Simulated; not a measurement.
# Li4Si2Ba2, r2SCAN: a self-consistent calculation at fixed positions

Program: an electronic-structure code (development build), plane waves with its own PAW datasets. The cell is strained, with displaced atoms. It was generated, and needn't be a real material.

## Input

Lengths are in Å, energies in eV and positions fractional. Keys for the starting density, mixing and convergence are left out.

```yaml
crystal:
  lattice:
    - [4.971721, 0.042243, -0.01477]
    - [0.060157, 6.829108, -0.097236]
    - [-0.019476, -0.090033, 6.382911]
  atoms:
    - { symbol: Li, position: [0.977149, 0.257117, 0.629187] }
    - { symbol: Li, position: [0.998712, 0.751548, 0.593218] }
    - { symbol: Li, position: [0.501291, 0.25142, 0.406406] }
    - { symbol: Li, position: [0.513216, 0.749454, 0.414909] }
    - { symbol: Si, position: [0.027524, 0.48172, 0.305252] }
    - { symbol: Si, position: [0.502805, 0.994876, 0.689002] }
    - { symbol: Ba, position: [0.969625, 0.013642, 0.107201] }
    - { symbol: Ba, position: [0.501086, 0.463863, 0.90041] }
kpoints:
  mp_grid: { grid: [4, 3, 3], shift: [0.5, 0.5, 0.5] }
magnetization:
  spin_polarized: false
scf:
  occupations: { method: fermi_dirac, width: 0.065 }
  lower_state_search: "off"
hamiltonian:
  pseudopotentials: { kind: paw }
  xc: r2scan
basis:
  ecutwfc: 500
```

## Result

- Free energy: -14029.3945 eV per cell, -1753.6743 eV per atom (its zero depends on the PAW datasets)
- Energy extrapolated to zero smearing: -14029.3916 eV per cell
- Valence electrons: 40
- k-points at the start of the run: 18
- Spin: not polarised

Electrons near each atom are the smooth valence density's integral over a sphere (radii in Å: Li 1.40, Si 1.40, Ba 1.40). The spheres may overlap, only waves up to 11 Å⁻¹ are summed, and the values aren't ionic charges.

| Atom | Electrons |
|---|---|
| Li 1 | 2.59 |
| Li 2 | 2.59 |
| Li 3 | 2.64 |
| Li 4 | 2.66 |
| Si 5 | 3.03 |
| Si 6 | 3.06 |
| Ba 7 | 7.34 |
| Ba 8 | 7.35 |

Long-wave Fourier components of the smooth valence density, as the integral over the cell of the density times exp(-iG·r), in electrons:

| h k l | d, Å | Re | Im |
|---|---|---|---|
| 0 1 0 | 6.826 | 0.08 | -2.70 |
| 0 0 1 | 6.381 | 1.27 | 0.22 |
| 1 0 0 | 4.971 | -0.19 | 1.39 |
| 0 1 -1 | 4.729 | -0.50 | 0.42 |
| 0 1 1 | 4.597 | 0.29 | -4.05 |
| 1 1 0 | 4.052 | 6.08 | 1.80 |
| 1 -1 0 | 3.986 | 5.69 | 0.86 |
| 1 0 -1 | 3.932 | 0.20 | 5.58 |
| 1 0 1 | 3.911 | 0.29 | -4.54 |
| 1 1 -1 | 3.454 | 7.55 | 0.86 |
| 0 2 0 | 3.413 | 3.08 | 1.78 |
| 1 -1 1 | 3.399 | 8.77 | -0.31 |
| 1 1 1 | 3.388 | 7.80 | 0.84 |
| 1 -1 -1 | 3.363 | 6.30 | 0.70 |

This state isn't known to be the ground state.
